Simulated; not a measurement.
# S4GeHgFe2, PBE with spin-orbit coupling: a self-consistent calculation at fixed positions

Program: an electronic-structure code (development build), plane waves with its own PAW datasets. The cell is a known structure type with other elements put in, at an estimated volume. It was generated, and needn't be a real material.

## Input

Lengths are in Å, energies in eV and positions fractional. Keys for the starting density, mixing and convergence are left out.

```yaml
crystal:
  lattice:
    - [0.0, 5.50691937, 0.0]
    - [5.50691937, 0.0, 0.0]
    - [2.75345918, 2.75345918, -5.28999614]
  atoms:
    - { symbol: S, position: [0.4, 0.4, 0.7358] }
    - { symbol: S, position: [0.6, 0.1358, 0.2642] }
    - { symbol: S, position: [0.8642, 0.8642, 0.7358] }
    - { symbol: S, position: [0.1358, 0.6, 0.2642] }
    - { symbol: Ge, position: [0.5, 0.5, 0.0] }
    - { symbol: Hg, position: [0.0, 0.0, 0.0] }
    - { symbol: Fe, position: [0.75, 0.25, 0.5], spin: 4, spin_axis: [0.41918, 0.41918, -0.80534] }
    - { symbol: Fe, position: [0.25, 0.75, 0.5], spin: -4, spin_axis: [0.41918, 0.41918, -0.80534] }
kpoints:
  mp_grid: { grid: [4, 4, 4], shift: [0.0, 0.0, 0.0] }
magnetization:
  noncollinear: true
  spin_orbit: true
scf:
  occupations: { method: fermi_dirac }
hamiltonian:
  pseudopotentials: { kind: paw_fr }
  xc: pbe
basis:
  ecutwfc: 420
```

## Result

- Free energy: -30719.8536 eV per cell, -3839.9817 eV per atom (its zero depends on the PAW datasets)
- Energy extrapolated to zero smearing: -30719.8008 eV per cell
- Valence electrons: 90
- k-points at the start of the run: 40
- Spin: spinor wavefunctions
- Total spin moment of the cell: about (0.0, 0.0, 0.0) μB

Electrons near each atom are the smooth valence density's integral over a sphere (radii in Å: S 1.32, Ge 1.40, Hg 1.40, Fe 1.40). The spheres may overlap, only waves up to 11 Å⁻¹ are summed, and the values aren't ionic charges. The spin moments are the program's own, under a smooth weight round each atom that overlaps its neighbours', so an atom can show some of a neighbour's spin and they needn't add up to the total.

| Atom | Electrons | Spin moment (x, y, z), μB |
|---|---|---|
| S 1 | 5.50 | 0.00, 0.00, 0.00 |
| S 2 | 5.50 | 0.00, 0.00, 0.00 |
| S 3 | 5.50 | 0.00, 0.00, 0.00 |
| S 4 | 5.50 | 0.00, 0.00, 0.00 |
| Ge 5 | 13.24 | 0.00, 0.00, 0.00 |
| Hg 6 | 18.70 | 0.00, 0.00, 0.00 |
| Fe 7 | 15.65 | 1.73, 1.76, -0.10 |
| Fe 8 | 15.65 | -1.76, -1.73, 0.10 |

Long-wave Fourier components of the smooth valence density, as its integral over the cell times exp(-iG·r), in electrons:

| h k l | d, Å | Re | Im |
|---|---|---|---|
| 0 0 1 | 5.290 | -1.01 | 0.00 |
| 0 1 0 | 4.885 | 3.34 | 0.00 |
| 1 0 0 | 4.885 | 3.34 | 0.00 |
| 0 1 1 | 4.885 | 3.34 | 0.00 |
| 1 0 1 | 4.885 | 3.34 | 0.00 |
| 1 -1 0 | 3.894 | 0.08 | 0.00 |
| 1 1 1 | 3.894 | 0.08 | 0.00 |
| 1 1 0 | 3.136 | 46.1 | 11.1 |
| 1 -1 1 | 3.136 | 46.1 | 11.1 |
| 1 -1 -1 | 3.136 | 46.1 | -11.1 |
| 1 1 2 | 3.136 | 46.1 | -11.1 |
| 0 1 -1 | 2.970 | 3.80 | 0.00 |
| 1 0 -1 | 2.970 | 3.80 | 0.00 |
| 0 1 2 | 2.970 | 3.80 | 0.00 |

This state isn't known to be the ground state.
